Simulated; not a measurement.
# K2NaInF6, a composed functional: a self-consistent calculation at fixed positions

Program: an electronic-structure code (development build), plane waves with its own PAW datasets. The cell is a known structure type with other elements put in, then strained and with its atoms displaced. It was generated, and needn't be a real material.

## Input

Lengths are in Å, energies in eV and positions fractional. Keys for the starting density, mixing and convergence are left out.

```yaml
crystal:
  lattice:
    - [-0.018357, 4.152999, 4.105431]
    - [4.069726, -0.005631, 4.092705]
    - [4.104835, 4.175382, -0.040741]
  atoms:
    - { symbol: K, position: [0.211454, 0.238403, 0.272082] }
    - { symbol: K, position: [0.73514, 0.748684, 0.756465] }
    - { symbol: Na, position: [0.516526, 0.482631, 0.501939] }
    - { symbol: In, position: [0.018809, 0.993229, 0.982404] }
    - { symbol: F, position: [0.757549, 0.218795, 0.250503] }
    - { symbol: F, position: [0.220441, 0.760644, 0.250242] }
    - { symbol: F, position: [0.198819, 0.806963, 0.76389] }
    - { symbol: F, position: [0.788306, 0.212725, 0.8015] }
    - { symbol: F, position: [0.201495, 0.22994, 0.774301] }
    - { symbol: F, position: [0.785264, 0.772397, 0.229975] }
kpoints:
  mp_grid: { grid: [4, 4, 4], shift: [0.0, 0.5, 0.0] }
magnetization:
  spin_polarized: false
scf:
  occupations: { method: fermi_dirac }
  lower_state_search: "off"
hamiltonian:
  pseudopotentials: { kind: paw }
  xc: { exchange: rpbe, correlation: lyp }
basis:
  ecutwfc: 420
```

## Result

- Free energy: -15051.1515 eV per cell, -1505.1152 eV per atom (its zero depends on the PAW datasets)
- Energy extrapolated to zero smearing: -15051.1515 eV per cell
- Valence electrons: 82
- k-points at the start of the run: 32
- Spin: not polarised

Electrons near each atom are the smooth valence density's integral over a sphere (radii in Å: K 1.40, Na 1.40, In 1.40, F 0.96). The spheres may overlap, only waves up to 11 Å⁻¹ are summed, and the values aren't ionic charges.

| Atom | Electrons |
|---|---|
| K 1 | 7.84 |
| K 2 | 7.83 |
| Na 3 | 8.47 |
| In 4 | 14.49 |
| F 5 | 6.78 |
| F 6 | 6.78 |
| F 7 | 6.98 |
| F 8 | 6.93 |
| F 9 | 6.91 |
| F 10 | 6.82 |

Long-wave Fourier components of the smooth valence density, as its integral over the cell times exp(-iG·r), in electrons:

| h k l | d, Å | Re | Im |
|---|---|---|---|
| 0 0 1 | 4.804 | 5.89 | 0.74 |
| 1 0 0 | 4.769 | 11.7 | 0.24 |
| 0 1 0 | 4.749 | 9.88 | -0.54 |
| 1 1 1 | 4.741 | 9.33 | 0.02 |
| 1 0 1 | 4.167 | 17.4 | 1.79 |
| 1 1 0 | 4.119 | 17.8 | -2.24 |
| 0 1 1 | 4.096 | 17.1 | 2.97 |
| 0 1 -1 | 2.939 | 13.7 | -1.40 |
| 1 1 2 | 2.927 | 14.1 | 4.37 |
| 1 0 -1 | 2.924 | 13.5 | -0.80 |
| 2 1 1 | 2.920 | 14.8 | 3.76 |
| 1 -1 0 | 2.915 | 14.6 | -1.80 |
| 1 2 1 | 2.886 | 14.2 | 3.09 |
| 1 0 2 | 2.517 | -5.10 | 3.14 |

This state isn't known to be the ground state.
